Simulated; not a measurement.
# GdZn, a composed functional: a self-consistent calculation at fixed positions

Program: an electronic-structure code (development build), plane waves with its own PAW datasets. The cell is a known structure type with other elements put in, at an estimated volume. It was generated, and needn't be a real material.

## Input

Lengths are in Å, energies in eV and positions fractional. Keys for the starting density, mixing and convergence are left out.

```yaml
crystal:
  lattice:
    - [3.653605, 0.0, 0.0]
    - [0.0, 3.653605, 0.0]
    - [0.0, 0.0, 3.653605]
  atoms:
    - { symbol: Gd, position: [0.0, 0.0, 0.0] }
    - { symbol: Zn, position: [0.5, 0.5, 0.5] }
kpoints:
  mp_grid: { grid: [5, 5, 5], shift: [0.0, 0.0, 0.0] }
magnetization:
  spin_polarized: false
scf:
  occupations: { method: fermi_dirac, width: 0.01 }
  lower_state_search: standard
hamiltonian:
  pseudopotentials: { kind: paw }
  xc: { exchange: r2scan, correlation: pbe }
basis:
  ecutwfc: 500
```

## Result

- Free energy: -12662.7650 eV per cell, -6331.3825 eV per atom (its zero depends on the PAW datasets)
- Energy extrapolated to zero smearing: -12662.7648 eV per cell
- Valence electrons: 30
- k-points at the start of the run: 63 (the crystal's symmetry wasn't imposed)
- Spin: not polarised

Electrons near each atom are the smooth valence density's integral over a sphere (radii in Å: Gd 1.40, Zn 1.40). The spheres may overlap, only waves up to 11 Å⁻¹ are summed, and the values aren't ionic charges.

| Atom | Electrons |
|---|---|
| Gd 1 | 15.93 |
| Zn 2 | 11.12 |

Long-wave Fourier components of the smooth valence density, as its integral over the cell times exp(-iG·r), in electrons:

| h k l | d, Å | Re | Im |
|---|---|---|---|
| 0 0 1 | 3.654 | 2.81 | 0.00 |
| 0 1 0 | 3.654 | 2.81 | 0.00 |
| 1 0 0 | 3.654 | 2.81 | 0.00 |
| 0 1 1 | 2.583 | 16.9 | 0.00 |
| 0 1 -1 | 2.583 | 16.9 | 0.00 |
| 1 0 1 | 2.583 | 16.9 | 0.00 |
| 1 0 -1 | 2.583 | 16.9 | 0.00 |
| 1 1 0 | 2.583 | 16.9 | 0.00 |
| 1 -1 0 | 2.583 | 16.9 | 0.00 |
| 1 1 1 | 2.109 | 0.72 | 0.00 |
| 1 1 -1 | 2.109 | 0.74 | 0.00 |
| 1 -1 1 | 2.109 | 0.74 | 0.00 |
| 1 -1 -1 | 2.109 | 0.74 | 0.00 |
| 0 0 2 | 1.827 | 11.6 | 0.00 |

This state isn't known to be the ground state.
